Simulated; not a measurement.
# Fe2Ti4O8, PBE +U: a self-consistent calculation at fixed positions

Program: an electronic-structure code (development build), plane waves with its own PAW datasets. The cell is a known structure type with other elements put in, at an estimated volume. It was generated, and needn't be a real material.

## Input

Lengths are in Å, energies in eV and positions fractional. Keys for the starting density, mixing and convergence are left out.

```yaml
crystal:
  lattice:
    - [0.0, 4.1816076, 4.1816076]
    - [4.1816076, 0.0, 4.1816076]
    - [4.1816076, 4.1816076, 0.0]
  atoms:
    - { symbol: Fe, position: [0.125, 0.125, 0.125], spin: 4.0 }
    - { symbol: Fe, position: [0.875, 0.875, 0.875], spin: 4.0 }
    - { symbol: Ti, position: [0.5, 0.5, 0.5], spin: -1.0 }
    - { symbol: Ti, position: [0.0, 0.5, 0.5], spin: -1.0 }
    - { symbol: Ti, position: [0.5, 0.5, 0.0], spin: -1.0 }
    - { symbol: Ti, position: [0.5, 0.0, 0.5], spin: -1.0 }
    - { symbol: O, position: [0.2615, 0.2615, 0.2615], spin: 0.0 }
    - { symbol: O, position: [0.2845, 0.7385, 0.7385], spin: 0.0 }
    - { symbol: O, position: [0.2615, 0.2615, 0.7155], spin: 0.0 }
    - { symbol: O, position: [0.7385, 0.2845, 0.7385], spin: 0.0 }
    - { symbol: O, position: [0.7155, 0.2615, 0.2615], spin: 0.0 }
    - { symbol: O, position: [0.7385, 0.7385, 0.7385], spin: 0.0 }
    - { symbol: O, position: [0.2615, 0.7155, 0.2615], spin: 0.0 }
    - { symbol: O, position: [0.7385, 0.7385, 0.2845], spin: 0.0 }
kpoints:
  mp_grid: { grid: [4, 4, 4], shift: [0.0, 0.0, 0.0] }
magnetization:
  spin_polarized: true
scf:
  occupations: { method: fermi_dirac }
hamiltonian:
  pseudopotentials: { kind: paw }
  xc: pbe
  hubbard:
    projectors: all-electron-ortho-atomic
    sites:
      - { species: Fe, l: d, u_eff: 4.51 }
      - { species: Ti, l: d, u_eff: 3.33 }
basis:
  ecutwfc: 420
```

## Result

- Free energy: -23498.4134 eV per cell, -1678.4581 eV per atom (its zero depends on the PAW datasets)
- Energy extrapolated to zero smearing: -23498.4131 eV per cell
- Valence electrons: 128
- k-points at the start of the run: 36 (the crystal's symmetry wasn't imposed)
- Spin: collinear
- Total spin moment of the cell: about 4.0 μB

Electrons near each atom are the smooth valence density's integral over a sphere (radii in Å: Fe 1.40, Ti 1.40, O 0.95). The spheres may overlap, only waves up to 11 Å⁻¹ are summed, and the values aren't ionic charges. The spin moments are the program's own, from other spheres that don't overlap.

| Atom | Electrons | Spin moment, μB |
|---|---|---|
| Fe 1 | 15.74 | 3.23 |
| Fe 2 | 15.74 | 3.23 |
| Ti 3 | 11.88 | -0.66 |
| Ti 4 | 11.88 | -0.66 |
| Ti 5 | 11.87 | -0.66 |
| Ti 6 | 11.87 | -0.63 |
| O 7 | 5.85 | 0.02 |
| O 8 | 5.85 | 0.02 |
| O 9 | 5.85 | 0.03 |
| O 10 | 5.85 | 0.03 |
| O 11 | 5.85 | 0.02 |
| O 12 | 5.85 | 0.02 |
| O 13 | 5.85 | 0.03 |
| O 14 | 5.85 | 0.03 |

Long-wave Fourier components of the smooth valence density, as its integral over the cell times exp(-iG·r), in electrons:

| h k l | d, Å | Re | Im |
|---|---|---|---|
| 0 0 1 | 4.829 | -4.37 | 0.00 |
| 0 1 0 | 4.829 | -4.42 | 0.00 |
| 1 0 0 | 4.829 | -4.44 | 0.00 |
| 1 1 1 | 4.829 | 4.44 | 0.00 |
| 0 1 -1 | 2.957 | 23.2 | 0.00 |
| 1 0 -1 | 2.957 | 23.3 | 0.00 |
| 1 1 2 | 2.957 | -23.3 | 0.00 |
| 1 2 1 | 2.957 | -23.4 | 0.00 |
| 1 -1 0 | 2.957 | 23.4 | 0.00 |
| 2 1 1 | 2.957 | -23.2 | 0.00 |
| 0 1 2 | 2.522 | -25.8 | 0.00 |
| 0 2 1 | 2.522 | -26.2 | 0.00 |
| 1 0 2 | 2.522 | -25.7 | 0.00 |
| 1 1 -1 | 2.522 | 25.7 | 0.00 |

This state isn't known to be the ground state.
